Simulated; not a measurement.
# CuCoO2Ir3Dy, a composed functional +U: a self-consistent calculation at fixed positions

Program: an electronic-structure code (development build), plane waves with its own PAW datasets. The cell is a stack of two films. It was generated, and needn't be a real material.

## Input

Lengths are in Å, energies in eV and positions fractional. Keys for the starting density, mixing and convergence are left out.

```yaml
crystal:
  lattice:
    - [3.399899, -0.000299, -0.005733]
    - [-0.000505, 5.824618, 0.005543]
    - [-0.010266, 0.005833, 6.121526]
  symmetry: { detect: false, time_reversal: true }
  atoms:
    - { symbol: Cu, position: [0.298389, 0.430389, 0.170248] }
    - { symbol: Co, position: [0.766051, 0.919354, 0.172159] }
    - { symbol: O, position: [0.295618, 0.740695, 0.249631] }
    - { symbol: O, position: [0.282482, 0.137231, 0.112365] }
    - { symbol: Ir, position: [0.029038, 0.42549, 0.557971] }
    - { symbol: Ir, position: [0.542257, 0.659397, 0.820876] }
    - { symbol: Ir, position: [0.557794, 0.17256, 0.792707] }
    - { symbol: Dy, position: [0.038428, 0.912216, 0.543952] }
kpoints:
  mp_grid: { grid: [5, 3, 3], shift: [0.0, 0.5, 0.5] }
magnetization:
  spin_polarized: false
scf:
  occupations: { method: methfessel_paxton, width: 0.0146 }
hamiltonian:
  pseudopotentials: { kind: paw }
  xc: { exchange: { b88: 0.5, slater: 0.5 }, correlation: pbe }
  hubbard:
    projectors: all-electron-ortho-atomic
    sites:
      - { species: Co, l: d, u_eff: 3.2 }
      - { species: Dy, l: f, u_eff: 5.96 }
      - { species: Ir, l: d, u_eff: 0.94 }
basis:
  ecutwfc: 420
```

## Result

- Free energy: -58559.5121 eV per cell, -7319.9390 eV per atom (its zero depends on the PAW datasets)
- Energy extrapolated to zero smearing: -58559.5121 eV per cell
- Valence electrons: 119
- k-points at the start of the run: 23
- Spin: not polarised

Electrons near each atom are the smooth valence density's integral over a sphere (radii in Å: Cu 1.40, Co 1.39, O 0.95, Ir 1.40, Dy 1.40). The spheres may overlap, only waves up to 11 Å⁻¹ are summed, and the values aren't ionic charges.

| Atom | Electrons |
|---|---|
| Cu 1 | 19.28 |
| Co 2 | 16.71 |
| O 3 | 5.61 |
| O 4 | 5.61 |
| Ir 5 | 15.84 |
| Ir 6 | 15.84 |
| Ir 7 | 15.89 |
| Dy 8 | 18.33 |

Eigenvalues of the Hubbard occupation matrices (for one spin):

- Co 2 3d: 0.29 0.72 0.92 0.96 0.98
- Ir 5 5d: 0.70 0.71 0.80 0.86 0.89
- Ir 6 5d: 0.69 0.73 0.82 0.85 0.91
- Ir 7 5d: 0.61 0.72 0.82 0.86 0.90
- Dy 8 4f: 0.01 0.01 0.79 0.99 0.99 1.00 1.00

Long-wave Fourier components of the smooth valence density, as its integral over the cell times exp(-iG·r), in electrons:

| h k l | d, Å | Re | Im |
|---|---|---|---|
| 0 0 1 | 6.122 | -0.37 | -0.67 |
| 0 1 0 | 5.825 | 1.65 | 3.34 |
| 0 1 1 | 4.224 | 1.56 | -4.59 |
| 0 1 -1 | 4.216 | -5.77 | -2.83 |
| 1 0 0 | 3.400 | -2.18 | -8.83 |
| 0 0 2 | 3.061 | -15.4 | -27.8 |
| 1 0 -1 | 2.977 | -17.1 | 8.75 |
| 1 0 1 | 2.968 | -41.5 | -3.48 |
| 1 -1 0 | 2.937 | 16.3 | 16.0 |
| 1 1 0 | 2.936 | -2.08 | 24.0 |
| 0 2 0 | 2.912 | 12.6 | 18.9 |
| 0 1 2 | 2.712 | -0.86 | -2.59 |
| 0 1 -2 | 2.707 | 8.01 | 1.97 |
| 1 -1 -1 | 2.652 | -8.09 | 23.5 |

This state isn't known to be the ground state.
